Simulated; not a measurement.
# MoH2, PBE: a self-consistent calculation at fixed positions

Program: an electronic-structure code (development build), plane waves with its own PAW datasets. The cell is a known structure type with other elements put in, at an estimated volume. It was generated, and needn't be a real material.

## Input

Lengths are in Å, energies in eV and positions fractional. Keys for the starting density, mixing and convergence are left out.

```yaml
crystal:
  lattice:
    - [0.0, 2.30936, 2.30936]
    - [2.30936, 0.0, 2.30936]
    - [2.30936, 2.30936, 0.0]
  atoms:
    - { symbol: Mo, position: [0.0, 0.0, 0.0] }
    - { symbol: H, position: [0.25, 0.25, 0.25] }
    - { symbol: H, position: [0.75, 0.75, 0.75] }
kpoints:
  mp_grid: { grid: [7, 7, 7], shift: [0.0, 0.0, 0.0] }
magnetization:
  spin_polarized: false
scf:
  occupations: { method: fermi_dirac, width: 0.0102 }
  lower_state_search: "off"
hamiltonian:
  pseudopotentials: { kind: paw }
  xc: pbe
basis:
  ecutwfc: 420
```

## Result

- Free energy: -4987.3120 eV per cell, -1662.4373 eV per atom (its zero depends on the PAW datasets)
- Energy extrapolated to zero smearing: -4987.3115 eV per cell
- Valence electrons: 16
- k-points at the start of the run: 20
- Spin: not polarised

Electrons near each atom are the smooth valence density's integral over a sphere (radii in Å: Mo 1.40, H 0.66). The spheres may overlap, only waves up to 11 Å⁻¹ are summed, and the values aren't ionic charges.

| Atom | Electrons |
|---|---|
| Mo 1 | 12.55 |
| H 2 | 0.70 |
| H 3 | 0.70 |

Long-wave Fourier components of the smooth valence density, as its integral over the cell times exp(-iG·r), in electrons:

| h k l | d, Å | Re | Im |
|---|---|---|---|
| 0 0 1 | 2.667 | 6.67 | 0.00 |
| 0 1 0 | 2.667 | 6.67 | 0.00 |
| 1 0 0 | 2.667 | 6.67 | 0.00 |
| 1 1 1 | 2.667 | 6.67 | 0.00 |
| 0 1 1 | 2.309 | 4.52 | 0.00 |
| 1 0 1 | 2.309 | 4.52 | 0.00 |
| 1 1 0 | 2.309 | 4.52 | 0.00 |
| 0 1 -1 | 1.633 | 3.42 | 0.00 |
| 1 0 -1 | 1.633 | 3.42 | 0.00 |
| 1 1 2 | 1.633 | 3.42 | 0.00 |
| 1 2 1 | 1.633 | 3.42 | 0.00 |
| 1 -1 0 | 1.633 | 3.42 | 0.00 |
| 2 1 1 | 1.633 | 3.42 | 0.00 |
| 1 1 -1 | 1.393 | 1.74 | 0.00 |

This state isn't known to be the ground state.
